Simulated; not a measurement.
# Mn2Ge2O6Pt, PBE: a self-consistent calculation at fixed positions

Program: an electronic-structure code (development build), plane waves with its own PAW datasets. The cell is a crystal's, with a point defect. It was generated, and needn't be a real material.

## Input

Lengths are in Å, energies in eV and positions fractional. Keys for the starting density, mixing and convergence are left out.

```yaml
crystal:
  lattice:
    - [5.302218, 0.019186, -0.016337]
    - [-2.634493, 4.506947, 0.045517]
    - [-2.661125, 1.536982, 5.07168]
  atoms:
    - { symbol: Mn, position: [0.385309, 0.637768, 0.087186] }
    - { symbol: Mn, position: [0.633503, 0.309927, 0.927754] }
    - { symbol: Ge, position: [0.140967, 0.852507, 0.449009] }
    - { symbol: Ge, position: [0.84054, 0.151363, 0.518997] }
    - { symbol: O, position: [0.519319, 0.773458, 0.736963] }
    - { symbol: O, position: [0.191436, 0.063885, 0.721075] }
    - { symbol: O, position: [0.925492, 0.377305, 0.756486] }
    - { symbol: O, position: [0.475595, 0.223765, 0.29514] }
    - { symbol: O, position: [0.789731, 0.97505, 0.268473] }
    - { symbol: O, position: [0.043218, 0.55103, 0.265021] }
    - { symbol: Pt, position: [0.93318, 0.966384, 0.957828] }
kpoints:
  mp_grid: { grid: [4, 4, 4], shift: [0.5, 0.0, 0.0] }
magnetization:
  spin_polarized: false
scf:
  occupations: { method: fermi_dirac }
  lower_state_search: "off"
hamiltonian:
  pseudopotentials: { kind: paw }
  xc: pbe
basis:
  ecutwfc: 420
```

## Result

- Free energy: -32301.8575 eV per cell, -2936.5325 eV per atom (its zero depends on the PAW datasets)
- Energy extrapolated to zero smearing: -32301.6196 eV per cell
- Valence electrons: 112
- k-points at the start of the run: 32
- Spin: not polarised

Electrons near each atom are the smooth valence density's integral over a sphere (radii in Å: Mn 1.40, Ge 1.40, O 0.95, Pt 1.40). The spheres may overlap, only waves up to 11 Å⁻¹ are summed, and the values aren't ionic charges.

| Atom | Electrons |
|---|---|
| Mn 1 | 14.22 |
| Mn 2 | 14.36 |
| Ge 3 | 13.41 |
| Ge 4 | 14.31 |
| O 5 | 5.69 |
| O 6 | 5.70 |
| O 7 | 5.73 |
| O 8 | 5.68 |
| O 9 | 5.72 |
| O 10 | 5.65 |
| Pt 11 | 17.67 |

Long-wave Fourier components of the smooth valence density, as its integral over the cell times exp(-iG·r), in electrons:

| h k l | d, Å | Re | Im |
|---|---|---|---|
| 0 0 1 | 5.051 | 10.0 | 0.66 |
| 1 0 0 | 4.394 | 10.9 | 8.42 |
| 1 -1 -1 | 4.381 | 12.0 | 1.42 |
| 0 1 0 | 4.309 | 17.2 | -2.49 |
| 1 0 -1 | 3.919 | -5.78 | 3.18 |
| 0 1 1 | 3.907 | -1.20 | 6.80 |
| 1 -1 0 | 3.882 | -3.74 | 5.65 |
| 1 -1 -2 | 2.933 | -18.8 | 0.06 |
| 1 0 1 | 2.925 | -20.5 | 7.21 |
| 0 1 -1 | 2.879 | -20.0 | -2.47 |
| 2 -1 -1 | 2.651 | 30.8 | -2.82 |
| 1 1 0 | 2.626 | 37.0 | 6.75 |
| 1 -2 -1 | 2.610 | 33.0 | -9.12 |
| 0 1 2 | 2.536 | 18.4 | 8.03 |

This state isn't known to be the ground state.
